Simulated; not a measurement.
# Sb2Cd2Br2Se4, r2SCAN: a self-consistent calculation at fixed positions

Program: an electronic-structure code (development build), plane waves with its own PAW datasets. The cell is a known structure type with other elements put in, at an estimated volume. It was generated, and needn't be a real material.

## Input

Lengths are in Å, energies in eV and positions fractional. Keys for the starting density, mixing and convergence are left out.

```yaml
crystal:
  lattice:
    - [0.0, 4.134431, 0.0]
    - [6.686504, -2.067215, 0.0]
    - [0.184431, 0.0, -9.874745]
  atoms:
    - { symbol: Sb, position: [0.28313, 0.56626, 0.30409] }
    - { symbol: Sb, position: [0.71687, 0.43374, 0.69591] }
    - { symbol: Cd, position: [0.0, 0.0, 0.5] }
    - { symbol: Cd, position: [0.0, 0.0, 0.0] }
    - { symbol: Br, position: [0.63792, 0.27584, 0.0724] }
    - { symbol: Br, position: [0.36208, 0.72416, 0.9276] }
    - { symbol: Se, position: [0.9196, 0.8392, 0.2559] }
    - { symbol: Se, position: [0.0804, 0.1608, 0.7441] }
    - { symbol: Se, position: [0.3567, 0.7134, 0.5534] }
    - { symbol: Se, position: [0.6433, 0.2866, 0.4466] }
kpoints:
  mp_grid: { grid: [5, 3, 2], shift: [0.5, 0.0, 0.0] }
magnetization:
  spin_polarized: false
scf:
  occupations: { method: methfessel_paxton, width: 0.0106 }
  lower_state_search: "off"
hamiltonian:
  pseudopotentials: { kind: paw }
  xc: r2scan
basis:
  ecutwfc: 500
```

## Result

- Free energy: -57038.8150 eV per cell, -5703.8815 eV per atom (its zero depends on the PAW datasets)
- Energy extrapolated to zero smearing: -57038.8150 eV per cell
- Valence electrons: 148
- k-points at the start of the run: 16
- Spin: not polarised

Electrons near each atom are the smooth valence density's integral over a sphere (radii in Å: Sb 1.40, Cd 1.40, Br 1.40, Se 1.40). The spheres may overlap, only waves up to 11 Å⁻¹ are summed, and the values aren't ionic charges.

| Atom | Electrons |
|---|---|
| Sb 1 | 12.83 |
| Sb 2 | 12.83 |
| Cd 3 | 18.65 |
| Cd 4 | 18.55 |
| Br 5 | 6.06 |
| Br 6 | 6.06 |
| Se 7 | 15.03 |
| Se 8 | 15.03 |
| Se 9 | 15.02 |
| Se 10 | 15.02 |

Long-wave Fourier components of the smooth valence density, as its integral over the cell times exp(-iG·r), in electrons:

| h k l | d, Å | Re | Im |
|---|---|---|---|
| 0 0 1 | 9.875 | -27.8 | 0.00 |
| 0 1 0 | 6.685 | 19.4 | 0.00 |
| 0 1 1 | 5.585 | 30.9 | 0.00 |
| 0 1 -1 | 5.489 | -8.02 | 0.00 |
| 0 0 2 | 4.937 | 15.9 | 0.00 |
| 0 1 2 | 4.008 | 29.2 | 0.00 |
| 1 0 0 | 3.950 | 27.6 | 0.00 |
| 1 -1 0 | 3.950 | 27.6 | 0.00 |
| 0 1 -2 | 3.937 | 25.7 | 0.00 |
| 1 0 1 | 3.674 | 12.3 | 0.00 |
| 1 -1 -1 | 3.674 | 12.3 | 0.00 |
| 1 0 -1 | 3.660 | 8.26 | 0.00 |
| 1 -1 1 | 3.660 | 8.26 | 0.00 |
| 0 2 0 | 3.343 | 3.99 | 0.00 |

This state isn't known to be the ground state.
